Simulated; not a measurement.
# Ge4Ca2Be4, r2SCAN: a self-consistent calculation at fixed positions

Program: an electronic-structure code (development build), plane waves with its own PAW datasets. The cell is disordered. It was generated, and needn't be a real material.

## Input

Lengths are in Å, energies in eV and positions fractional. Keys for the starting density, mixing and convergence are left out.

```yaml
crystal:
  lattice:
    - [5.677258, -0.318587, 0.981251]
    - [0.375679, 5.086338, 0.691499]
    - [-0.504742, 0.162274, 5.769103]
  atoms:
    - { symbol: Ge, position: [0.866689, 0.284204, 0.86523] }
    - { symbol: Ge, position: [0.114231, 0.908871, 0.054398] }
    - { symbol: Ca, position: [0.662107, 0.807382, 0.786905] }
    - { symbol: Ca, position: [0.160242, 0.413562, 0.357655] }
    - { symbol: Be, position: [0.11854, 0.938278, 0.64147] }
    - { symbol: Be, position: [0.848128, 0.029697, 0.356499] }
    - { symbol: Ge, position: [0.263119, 0.480933, 0.824398] }
    - { symbol: Ge, position: [0.622756, 0.363441, 0.517696] }
    - { symbol: Be, position: [0.586615, 0.768117, 0.263216] }
    - { symbol: Be, position: [0.45413, 0.146198, 0.075263] }
kpoints:
  mp_grid: { grid: [3, 4, 3], shift: [0.0, 0.0, 0.0] }
magnetization:
  spin_polarized: false
scf:
  occupations: { method: tetrahedron }
  lower_state_search: "off"
hamiltonian:
  pseudopotentials: { kind: paw }
  xc: r2scan
basis:
  ecutwfc: 500
```

## Result

- Free energy: -21224.6441 eV per cell, -2122.4644 eV per atom (its zero depends on the PAW datasets)
- Valence electrons: 84
- k-points at the start of the run: 19
- Spin: not polarised

Electrons near each atom are the smooth valence density's integral over a sphere (radii in Å: Ge 1.40, Ca 1.40, Be 1.31). The spheres may overlap, only waves up to 11 Å⁻¹ are summed, and the values aren't ionic charges.

| Atom | Electrons |
|---|---|
| Ge 1 | 13.10 |
| Ge 2 | 13.08 |
| Ca 3 | 8.61 |
| Ca 4 | 8.59 |
| Be 5 | 1.70 |
| Be 6 | 1.86 |
| Ge 7 | 13.05 |
| Ge 8 | 13.05 |
| Be 9 | 1.70 |
| Be 10 | 1.76 |

Long-wave Fourier components of the smooth valence density, as its integral over the cell times exp(-iG·r), in electrons:

| h k l | d, Å | Re | Im |
|---|---|---|---|
| 1 0 0 | 5.748 | 7.12 | -2.02 |
| 0 0 1 | 5.706 | 9.23 | 17.0 |
| 0 1 0 | 5.083 | -12.7 | -12.0 |
| 1 0 1 | 4.215 | 7.31 | -13.8 |
| 0 1 1 | 4.120 | 16.7 | 0.01 |
| 1 0 -1 | 3.903 | 23.7 | -5.60 |
| 1 1 0 | 3.861 | 15.4 | 3.38 |
| 1 -1 0 | 3.756 | -0.11 | 6.63 |
| 0 1 -1 | 3.537 | 8.92 | 17.4 |
| 1 1 1 | 3.480 | 4.00 | -3.89 |
| 1 -1 -1 | 3.232 | 11.9 | 7.71 |
| 1 -1 1 | 3.051 | -14.5 | 3.11 |
| 1 1 -1 | 2.975 | 4.07 | -5.59 |
| 2 0 0 | 2.874 | -13.0 | -17.7 |

This state isn't known to be the ground state.
